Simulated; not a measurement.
# SnLuZn2, HSE06: a self-consistent calculation at fixed positions

Program: an electronic-structure code (development build), plane waves with its own PAW datasets. The cell is a known structure type with other elements put in, then strained and with its atoms displaced. It was generated, and needn't be a real material.

## Input

Lengths are in Å, energies in eV and positions fractional. Keys for the starting density, mixing and convergence are left out.

```yaml
crystal:
  lattice:
    - [-0.063158, 3.254941, 3.359201]
    - [3.37085, -0.01873, 3.314773]
    - [3.424094, 3.263758, -0.071974]
  atoms:
    - { symbol: Sn, position: [0.515187, 0.460519, 0.507109] }
    - { symbol: Lu, position: [0.037511, 0.968509, 0.995476] }
    - { symbol: Zn, position: [0.297503, 0.240046, 0.282896] }
    - { symbol: Zn, position: [0.81225, 0.714821, 0.755461] }
kpoints:
  mp_grid: { grid: [3, 3, 3], shift: [0, 0, 0] }
magnetization:
  spin_polarized: false
scf:
  occupations: { method: fermi_dirac }
hamiltonian:
  pseudopotentials: { kind: paw }
  xc: hse06
basis:
  ecutwfc: 420
```

## Result

The hybrid ran on the mesh above. Its free energy and density were then corrected to a 5×5×5 mesh, by adding the change that a PBE run showed between the two meshes.

- Free energy: -27398.5027 eV per cell, -6849.6257 eV per atom (its zero depends on the PAW datasets)
- Valence electrons: 63
- k-points at the start of the run: 14
- Spin: not polarised

Electrons near each atom are the smooth valence density's integral over a sphere (radii in Å: Sn 1.40, Lu 1.40, Zn 1.40). The spheres may overlap, only waves up to 11 Å⁻¹ are summed, and the values aren't ionic charges.

| Atom | Electrons |
|---|---|
| Sn 1 | 12.36 |
| Lu 2 | 22.94 |
| Zn 3 | 11.43 |
| Zn 4 | 11.39 |

Long-wave Fourier components of the smooth valence density, as its integral over the cell times exp(-iG·r), in electrons:

| h k l | d, Å | Re | Im |
|---|---|---|---|
| 0 0 1 | 3.924 | 8.00 | 1.22 |
| 1 0 0 | 3.909 | 9.98 | -3.92 |
| 0 1 0 | 3.845 | 8.01 | 1.19 |
| 1 1 1 | 3.816 | 11.8 | -1.92 |
| 0 1 1 | 3.428 | 8.97 | 5.61 |
| 1 1 0 | 3.371 | 9.50 | 4.30 |
| 1 0 1 | 3.269 | 10.4 | 3.05 |
| 1 0 -1 | 2.446 | 35.5 | -7.52 |
| 1 -1 0 | 2.369 | 32.0 | -15.0 |
| 1 2 1 | 2.363 | 34.3 | 2.36 |
| 1 1 2 | 2.362 | 33.7 | -5.44 |
| 0 1 -1 | 2.357 | 34.4 | 8.05 |
| 2 1 1 | 2.337 | 31.6 | -12.4 |
| 1 -1 -1 | 2.074 | 3.88 | -3.23 |

This state isn't known to be the ground state.
